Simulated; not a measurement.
# Y2C2I2, r2SCAN: a self-consistent calculation at fixed positions

Program: an electronic-structure code (development build), plane waves with its own PAW datasets. The cell is strained, with displaced atoms. It was generated, and needn't be a real material.

## Input

Lengths are in Å, energies in eV and positions fractional. Keys for the starting density, mixing and convergence are left out.

```yaml
crystal:
  lattice:
    - [-0.098721, 3.968531, -0.081386]
    - [3.673487, -2.075862, 0.048919]
    - [0.523049, 0.205072, -10.575862]
  atoms:
    - { symbol: "Y", position: [0.158958, 0.304994, 0.856898] }
    - { symbol: "Y", position: [0.85802, 0.718224, 0.139204] }
    - { symbol: C, position: [0.412928, 0.84182, 0.963216] }
    - { symbol: C, position: [0.609549, 0.144292, 0.031437] }
    - { symbol: I, position: [0.173772, 0.342629, 0.331822] }
    - { symbol: I, position: [0.86646, 0.697545, 0.659132] }
kpoints:
  mp_grid: { grid: [5, 5, 2], shift: [0.0, 0.0, 0.5] }
magnetization:
  spin_polarized: false
scf:
  occupations: { method: fermi_dirac }
  lower_state_search: "off"
hamiltonian:
  pseudopotentials: { kind: paw }
  xc: r2scan
basis:
  ecutwfc: 500
```

## Result

- Free energy: -23284.8641 eV per cell, -3880.8107 eV per atom (its zero depends on the PAW datasets)
- Energy extrapolated to zero smearing: -23284.8443 eV per cell
- Valence electrons: 64
- k-points at the start of the run: 25
- Spin: not polarised

Electrons near each atom are the smooth valence density's integral over a sphere (radii in Å: Y 1.40, C 1.06, I 1.40). The spheres may overlap, only waves up to 11 Å⁻¹ are summed, and the values aren't ionic charges.

| Atom | Electrons |
|---|---|
| Y 1 | 8.86 |
| Y 2 | 8.82 |
| C 3 | 4.15 |
| C 4 | 4.13 |
| I 5 | 15.18 |
| I 6 | 15.17 |

Long-wave Fourier components of the smooth valence density, as the integral over the cell of the density times exp(-iG·r), in electrons:

| h k l | d, Å | Re | Im |
|---|---|---|---|
| 0 0 1 | 10.570 | 3.63 | -0.19 |
| 0 0 2 | 5.285 | -10.2 | -0.64 |
| 0 1 0 | 3.616 | -10.5 | 1.69 |
| 1 -1 0 | 3.554 | 13.7 | 0.77 |
| 0 0 3 | 3.523 | 16.4 | 1.78 |
| 0 1 1 | 3.474 | -3.49 | 0.91 |
| 1 0 0 | 3.401 | 15.2 | -1.67 |
| 1 -1 1 | 3.382 | 3.21 | 0.78 |
| 0 1 -1 | 3.372 | 15.1 | -2.40 |
| 1 -1 -1 | 3.356 | -14.9 | 1.32 |
| 1 0 1 | 3.294 | -13.6 | 1.86 |
| 1 0 -1 | 3.184 | 1.15 | -0.78 |
| 0 1 2 | 3.055 | 31.6 | -1.89 |
| 1 -1 2 | 2.967 | -34.1 | -1.15 |

This state isn't known to be the ground state.
